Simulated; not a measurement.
# SnTl2As2S6, a composed functional: a self-consistent calculation at fixed positions

Program: an electronic-structure code (development build), plane waves with its own PAW datasets. The cell matches entry 9012866 of the Crystallography Open Database, at 1.013 times its volume per atom.

## Input

Lengths are in Å, energies in eV and positions fractional. Keys for the starting density, mixing and convergence are left out.

```yaml
crystal:
  lattice:
    - [6.707846, 0.0, 0.0]
    - [-3.353923, 5.809165, 0.0]
    - [0.0, 0.0, 7.193864]
  atoms:
    - { symbol: Sn, position: [0.0, 0.0, 0.0] }
    - { symbol: Tl, position: [0.33333, 0.66667, 0.3823] }
    - { symbol: Tl, position: [0.66667, 0.33333, 0.6177] }
    - { symbol: As, position: [0.33333, 0.66667, 0.9266] }
    - { symbol: As, position: [0.66667, 0.33333, 0.0734] }
    - { symbol: S, position: [0.2051, 0.3346, 0.7684] }
    - { symbol: S, position: [0.6654, 0.8705, 0.7684] }
    - { symbol: S, position: [0.1295, 0.7949, 0.7684] }
    - { symbol: S, position: [0.7949, 0.6654, 0.2316] }
    - { symbol: S, position: [0.3346, 0.1295, 0.2316] }
    - { symbol: S, position: [0.8705, 0.2051, 0.2316] }
kpoints:
  mp_grid: { grid: [3, 3, 3], shift: [0.0, 0.0, 0.0] }
magnetization:
  spin_polarized: false
scf:
  occupations: { method: fermi_dirac }
  lower_state_search: "off"
hamiltonian:
  pseudopotentials: { kind: paw }
  xc: { exchange: pbe, correlation: pbe }
basis:
  ecutwfc: 420
```

## Result

- Free energy: -44040.4895 eV per cell, -4003.6809 eV per atom (its zero depends on the PAW datasets)
- Energy extrapolated to zero smearing: -44040.4884 eV per cell
- Valence electrons: 106
- k-points at the start of the run: 8
- Spin: not polarised

Electrons near each atom are the smooth valence density's integral over a sphere (radii in Å: Sn 1.40, Tl 1.40, As 1.40, S 1.32). The spheres may overlap, only waves up to 11 Å⁻¹ are summed, and the values aren't ionic charges.

| Atom | Electrons |
|---|---|
| Sn 1 | 12.23 |
| Tl 2 | 11.13 |
| Tl 3 | 11.13 |
| As 4 | 14.19 |
| As 5 | 14.19 |
| S 6 | 5.33 |
| S 7 | 5.33 |
| S 8 | 5.33 |
| S 9 | 5.33 |
| S 10 | 5.33 |
| S 11 | 5.33 |

Long-wave Fourier components of the smooth valence density, as its integral over the cell times exp(-iG·r), in electrons:

| h k l | d, Å | Re | Im |
|---|---|---|---|
| 0 0 1 | 7.194 | 23.7 | 0.00 |
| 0 1 0 | 5.809 | -7.70 | 0.00 |
| 1 0 0 | 5.809 | -7.70 | 0.00 |
| 1 -1 0 | 5.809 | -7.70 | 0.00 |
| 0 1 1 | 4.520 | 2.02 | 0.00 |
| 0 1 -1 | 4.520 | 12.2 | 0.00 |
| 1 0 1 | 4.520 | 12.2 | 0.00 |
| 1 0 -1 | 4.520 | 2.02 | 0.00 |
| 1 -1 1 | 4.520 | 2.02 | 0.00 |
| 1 -1 -1 | 4.520 | 12.2 | 0.00 |
| 0 0 2 | 3.597 | 4.22 | 0.00 |
| 1 1 0 | 3.354 | 38.7 | 0.00 |
| 1 -2 0 | 3.354 | 38.7 | 0.00 |
| 2 -1 0 | 3.354 | 38.7 | 0.00 |

This state isn't known to be the ground state.
